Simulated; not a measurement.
# Sn4Al2B2O6, a composed functional: a self-consistent calculation at fixed positions

Program: an electronic-structure code (development build), plane waves with its own PAW datasets. The cell is a stack of two films. It was generated, and needn't be a real material.

## Input

Lengths are in Å, energies in eV and positions fractional. Keys for the starting density, mixing and convergence are left out.

```yaml
crystal:
  lattice:
    - [5.230203, 0.036892, -0.048069]
    - [-1.980312, -4.30588, 0.027986]
    - [-0.079609, -0.019573, 8.232354]
  atoms:
    - { symbol: Sn, position: [0.083609, 0.059066, 0.057684] }
    - { symbol: Sn, position: [0.649864, 0.323597, 0.1866] }
    - { symbol: Sn, position: [0.810798, 0.90039, 0.425881] }
    - { symbol: Sn, position: [0.24844, 0.629382, 0.302046] }
    - { symbol: Al, position: [0.920221, 0.013495, 0.823694] }
    - { symbol: Al, position: [0.608686, 0.38931, 0.617635] }
    - { symbol: B, position: [0.259452, 0.706113, 0.71435] }
    - { symbol: B, position: [0.565621, 0.321648, 0.928689] }
    - { symbol: O, position: [0.961618, 0.707805, 0.713642] }
    - { symbol: O, position: [0.372312, 0.634259, 0.602737] }
    - { symbol: O, position: [0.456155, 0.788947, 0.84988] }
    - { symbol: O, position: [0.884185, 0.333071, 0.925765] }
    - { symbol: O, position: [0.836692, 0.181397, 0.633495] }
    - { symbol: O, position: [0.385936, 0.260532, 0.799206] }
kpoints:
  mp_grid: { grid: [4, 4, 3], shift: [0.5, 0.5, 0.5] }
magnetization:
  spin_polarized: false
scf:
  occupations: { method: fermi_dirac }
  lower_state_search: "off"
hamiltonian:
  pseudopotentials: { kind: paw }
  xc: { exchange: r2scan, correlation: pbe }
basis:
  ecutwfc: 500
```

## Result

- Free energy: -28954.9123 eV per cell, -2068.2080 eV per atom (its zero depends on the PAW datasets)
- Energy extrapolated to zero smearing: -28954.8515 eV per cell
- Valence electrons: 104
- k-points at the start of the run: 24
- Spin: not polarised

Electrons near each atom are the smooth valence density's integral over a sphere (radii in Å: Sn 1.40, Al 1.40, B 1.15, O 0.95). The spheres may overlap, only waves up to 11 Å⁻¹ are summed, and the values aren't ionic charges.

| Atom | Electrons |
|---|---|
| Sn 1 | 12.54 |
| Sn 2 | 12.38 |
| Sn 3 | 12.27 |
| Sn 4 | 12.20 |
| Al 5 | 3.91 |
| Al 6 | 3.03 |
| B 7 | 5.17 |
| B 8 | 3.81 |
| O 9 | 5.91 |
| O 10 | 6.08 |
| O 11 | 5.83 |
| O 12 | 5.83 |
| O 13 | 5.85 |
| O 14 | 6.01 |

Long-wave Fourier components of the smooth valence density, as its integral over the cell times exp(-iG·r), in electrons:

| h k l | d, Å | Re | Im |
|---|---|---|---|
| 0 0 1 | 8.231 | 3.09 | -0.53 |
| 1 0 0 | 4.736 | 4.40 | 3.62 |
| 0 1 0 | 4.292 | 0.90 | -0.51 |
| 1 -1 0 | 4.183 | -1.24 | 6.91 |
| 1 0 -1 | 4.132 | -0.10 | -3.97 |
| 0 0 2 | 4.116 | -9.13 | 0.60 |
| 1 0 1 | 4.078 | 2.60 | -6.25 |
| 0 1 1 | 3.813 | 1.06 | -17.7 |
| 0 1 -1 | 3.799 | 3.71 | -19.8 |
| 1 -1 -1 | 3.756 | 2.31 | -14.6 |
| 1 -1 1 | 3.703 | -1.51 | -15.0 |
| 1 0 -2 | 3.130 | 8.99 | 10.7 |
| 1 0 2 | 3.083 | 12.6 | 3.44 |
| 0 1 2 | 2.977 | 3.66 | -2.41 |

This state isn't known to be the ground state.
